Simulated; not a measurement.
# Ho4Si8Co4, a composed functional: a self-consistent calculation at fixed positions

Program: an electronic-structure code (development build), plane waves with its own PAW datasets. The cell is a slab in vacuum. It was generated, and needn't be a real material.

## Input

Lengths are in Å, energies in eV and positions fractional. Keys for the starting density, mixing and convergence are left out.

```yaml
crystal:
  lattice:
    - [3.920996, 0.0, 0.0]
    - [0.209877, -3.843385, 0.0]
    - [0.0, 0.0, 24.923663]
  atoms:
    - { symbol: Ho, position: [0.637945, 0.797973, 0.29699] }
    - { symbol: Ho, position: [0.130075, 0.802528, 0.618161] }
    - { symbol: Ho, position: [0.06275, 0.243195, 0.114566] }
    - { symbol: Ho, position: [0.664354, 0.30569, 0.439289] }
    - { symbol: Si, position: [0.639834, 0.269591, 0.202893] }
    - { symbol: Si, position: [0.150698, 0.295643, 0.527334] }
    - { symbol: Si, position: [0.137273, 0.7564, 0.208148] }
    - { symbol: Si, position: [0.630968, 0.789314, 0.528114] }
    - { symbol: Si, position: [0.583097, 0.765768, 0.070556] }
    - { symbol: Si, position: [0.161809, 0.775029, 0.39579] }
    - { symbol: Si, position: [0.590272, 0.284605, 0.023163] }
    - { symbol: Si, position: [0.112766, 0.229755, 0.332098] }
    - { symbol: Co, position: [0.080475, 0.28784, 0.253351] }
    - { symbol: Co, position: [0.621, 0.287685, 0.560622] }
    - { symbol: Co, position: [0.578489, 0.783336, 0.155517] }
    - { symbol: Co, position: [0.150574, 0.815455, 0.483842] }
kpoints:
  mp_grid: { grid: [5, 5, 1], shift: [0.0, 0.5, 0.0] }
magnetization:
  spin_polarized: false
scf:
  occupations: { method: fermi_dirac }
  lower_state_search: standard
hamiltonian:
  pseudopotentials: { kind: paw }
  xc: { exchange: r2scan, correlation: pbesol }
basis:
  ecutwfc: 500
```

## Result

- Free energy: -71033.8087 eV per cell, -4439.6130 eV per atom (its zero depends on the PAW datasets)
- Energy extrapolated to zero smearing: -71033.0439 eV per cell
- Valence electrons: 184
- k-points at the start of the run: 13
- Spin: not polarised

Electrons near each atom are the smooth valence density's integral over a sphere (radii in Å: Ho 1.40, Si 1.40, Co 1.39). The spheres may overlap, only waves up to 11 Å⁻¹ are summed, and the values aren't ionic charges.

| Atom | Electrons |
|---|---|
| Ho 1 | 19.06 |
| Ho 2 | 18.89 |
| Ho 3 | 19.04 |
| Ho 4 | 19.02 |
| Si 5 | 4.00 |
| Si 6 | 4.45 |
| Si 7 | 4.01 |
| Si 8 | 4.43 |
| Si 9 | 3.92 |
| Si 10 | 3.67 |
| Si 11 | 3.37 |
| Si 12 | 4.06 |
| Co 13 | 17.79 |
| Co 14 | 17.72 |
| Co 15 | 17.55 |
| Co 16 | 17.62 |

Long-wave Fourier components of the smooth valence density, as its integral over the cell times exp(-iG·r), in electrons:

| h k l | d, Å | Re | Im |
|---|---|---|---|
| 0 0 1 | 24.924 | -51.7 | -68.0 |
| 0 0 2 | 12.462 | 13.5 | -41.5 |
| 0 0 3 | 8.308 | -31.5 | 16.9 |
| 0 0 4 | 6.231 | -3.59 | -10.9 |
| 0 0 5 | 4.985 | -16.5 | -11.0 |
| 0 0 6 | 4.154 | -14.2 | 52.6 |
| 1 0 0 | 3.915 | 3.93 | 5.24 |
| 1 0 1 | 3.868 | 15.8 | 0.60 |
| 1 0 -1 | 3.868 | -9.40 | -4.53 |
| 0 1 0 | 3.843 | 7.03 | -1.38 |
| 0 1 1 | 3.799 | -8.07 | -6.75 |
| 0 1 -1 | 3.799 | 6.12 | -5.31 |
| 1 0 2 | 3.735 | -18.4 | -11.4 |
| 1 0 -2 | 3.735 | 9.18 | 10.8 |

This state isn't known to be the ground state.
